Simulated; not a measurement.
# Gd4C4B3, r2SCAN: a self-consistent calculation at fixed positions

Program: an electronic-structure code (development build), plane waves with its own PAW datasets. The cell is disordered. It was generated, and needn't be a real material.

## Input

Lengths are in Å, energies in eV and positions fractional. Keys for the starting density, mixing and convergence are left out.

```yaml
crystal:
  lattice:
    - [6.193617, -0.348531, 0.048133]
    - [0.39836, 5.079318, 0.073118]
    - [0.168113, -0.649958, 5.007999]
  atoms:
    - { symbol: Gd, position: [0.730854, 0.145921, 0.923248] }
    - { symbol: Gd, position: [0.231567, 0.558678, 0.000289] }
    - { symbol: Gd, position: [0.065711, 0.112539, 0.367911] }
    - { symbol: Gd, position: [0.507364, 0.395982, 0.465161] }
    - { symbol: C, position: [0.826705, 0.625801, 0.032617] }
    - { symbol: C, position: [0.365091, 0.987462, 0.85278] }
    - { symbol: C, position: [0.926498, 0.47662, 0.69486] }
    - { symbol: C, position: [0.140289, 0.580709, 0.478655] }
    - { symbol: B, position: [0.872075, 0.686396, 0.414716] }
    - { symbol: B, position: [0.005573, 0.81462, 0.721695] }
    - { symbol: B, position: [0.498637, 0.87532, 0.199412] }
kpoints:
  mp_grid: { grid: [3, 4, 4], shift: [0.5, 0.5, 0.0] }
magnetization:
  spin_polarized: false
scf:
  occupations: { method: fermi_dirac }
  lower_state_search: standard
hamiltonian:
  pseudopotentials: { kind: paw }
  xc: r2scan
basis:
  ecutwfc: 500
```

## Result

- Free energy: -38820.2473 eV per cell, -3529.1134 eV per atom (its zero depends on the PAW datasets)
- Energy extrapolated to zero smearing: -38820.0769 eV per cell
- Valence electrons: 97
- k-points at the start of the run: 24
- Spin: not polarised

Electrons near each atom are the smooth valence density's integral over a sphere (radii in Å: Gd 1.40, C 1.06, B 1.15). The spheres may overlap, only waves up to 11 Å⁻¹ are summed, and the values aren't ionic charges.

| Atom | Electrons |
|---|---|
| Gd 1 | 16.13 |
| Gd 2 | 16.14 |
| Gd 3 | 16.08 |
| Gd 4 | 16.00 |
| C 5 | 3.52 |
| C 6 | 3.37 |
| C 7 | 3.86 |
| C 8 | 3.93 |
| B 9 | 2.89 |
| B 10 | 3.07 |
| B 11 | 2.44 |

Long-wave Fourier components of the smooth valence density, as its integral over the cell times exp(-iG·r), in electrons:

| h k l | d, Å | Re | Im |
|---|---|---|---|
| 1 0 0 | 6.194 | 4.99 | -4.55 |
| 0 1 0 | 5.062 | -8.57 | -14.8 |
| 0 0 1 | 5.015 | 2.58 | -3.49 |
| 1 0 1 | 3.998 | -8.21 | 0.26 |
| 1 1 0 | 3.974 | 18.7 | 16.2 |
| 1 -1 0 | 3.867 | -1.71 | 6.65 |
| 1 0 -1 | 3.804 | 7.94 | 6.29 |
| 0 1 -1 | 3.782 | 4.09 | 9.05 |
| 0 1 1 | 3.377 | 0.65 | 6.79 |
| 1 -1 1 | 3.253 | -26.1 | 0.89 |
| 1 1 -1 | 3.203 | 4.59 | 15.4 |
| 2 0 0 | 3.097 | -0.93 | -8.77 |
| 1 1 1 | 3.033 | -11.6 | 10.8 |
| 1 -1 -1 | 2.901 | -26.5 | 30.8 |

This state isn't known to be the ground state.
